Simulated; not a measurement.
# Ge4Hf4Pt4, a composed functional: a self-consistent calculation at fixed positions

Program: an electronic-structure code (development build), plane waves with its own PAW datasets. The cell is a known structure type with other elements put in, then strained and with its atoms displaced. It was generated, and needn't be a real material.

## Input

Lengths are in Å, energies in eV and positions fractional. Keys for the starting density, mixing and convergence are left out.

```yaml
crystal:
  lattice:
    - [6.641478, -0.079128, -0.067799]
    - [-0.046916, 3.87558, -0.02727]
    - [-0.077707, -0.052713, 7.68179]
  atoms:
    - { symbol: Ge, position: [0.744844, 0.242294, 0.617329] }
    - { symbol: Ge, position: [0.736587, 0.737144, 0.137644] }
    - { symbol: Ge, position: [0.253393, 0.261414, 0.88733] }
    - { symbol: Ge, position: [0.230846, 0.773275, 0.378193] }
    - { symbol: Hf, position: [0.038552, 0.248339, 0.171326] }
    - { symbol: Hf, position: [0.463134, 0.727609, 0.669488] }
    - { symbol: Hf, position: [0.519966, 0.280768, 0.317277] }
    - { symbol: Hf, position: [0.982979, 0.724477, 0.8241] }
    - { symbol: Pt, position: [0.167299, 0.255736, 0.564083] }
    - { symbol: Pt, position: [0.368766, 0.748126, 0.051507] }
    - { symbol: Pt, position: [0.663351, 0.251965, 0.926235] }
    - { symbol: Pt, position: [0.85758, 0.724772, 0.428834] }
kpoints:
  mp_grid: { grid: [3, 5, 3], shift: [0.5, 0.0, 0.0] }
magnetization:
  spin_polarized: false
scf:
  occupations: { method: fermi_dirac }
  lower_state_search: "off"
hamiltonian:
  pseudopotentials: { kind: paw }
  xc: { exchange: slater, correlation: pbe }
basis:
  ecutwfc: 420
```

## Result

- Free energy: -126921.4488 eV per cell, -10576.7874 eV per atom (its zero depends on the PAW datasets)
- Energy extrapolated to zero smearing: -126921.4036 eV per cell
- Valence electrons: 232
- k-points at the start of the run: 23
- Spin: not polarised

Electrons near each atom are the smooth valence density's integral over a sphere (radii in Å: Ge 1.40, Hf 1.40, Pt 1.40). The spheres may overlap, only waves up to 11 Å⁻¹ are summed, and the values aren't ionic charges.

| Atom | Electrons |
|---|---|
| Ge 1 | 13.48 |
| Ge 2 | 13.61 |
| Ge 3 | 13.69 |
| Ge 4 | 13.64 |
| Hf 5 | 24.03 |
| Hf 6 | 24.03 |
| Hf 7 | 24.04 |
| Hf 8 | 23.99 |
| Pt 9 | 17.23 |
| Pt 10 | 17.25 |
| Pt 11 | 17.17 |
| Pt 12 | 17.24 |

Long-wave Fourier components of the smooth valence density, as the integral over the cell of the density times exp(-iG·r), in electrons:

| h k l | d, Å | Re | Im |
|---|---|---|---|
| 0 0 1 | 7.680 | 0.35 | -0.84 |
| 1 0 0 | 6.639 | -1.44 | -5.02 |
| 1 0 -1 | 5.074 | 4.63 | 0.78 |
| 1 0 1 | 4.972 | 8.01 | 0.57 |
| 0 1 0 | 3.874 | -12.1 | -0.38 |
| 0 0 2 | 3.840 | -9.66 | 0.79 |
| 0 1 -1 | 3.479 | 19.3 | -0.12 |
| 0 1 1 | 3.439 | -17.6 | -3.72 |
| 1 -1 0 | 3.382 | 2.95 | -3.23 |
| 1 0 -2 | 3.354 | -2.22 | -7.82 |
| 2 0 0 | 3.320 | 13.5 | -2.72 |
| 1 1 0 | 3.312 | 1.78 | -1.61 |
| 1 0 2 | 3.295 | 1.58 | 2.12 |
| 1 -1 1 | 3.098 | -5.31 | -4.49 |

This state isn't known to be the ground state.
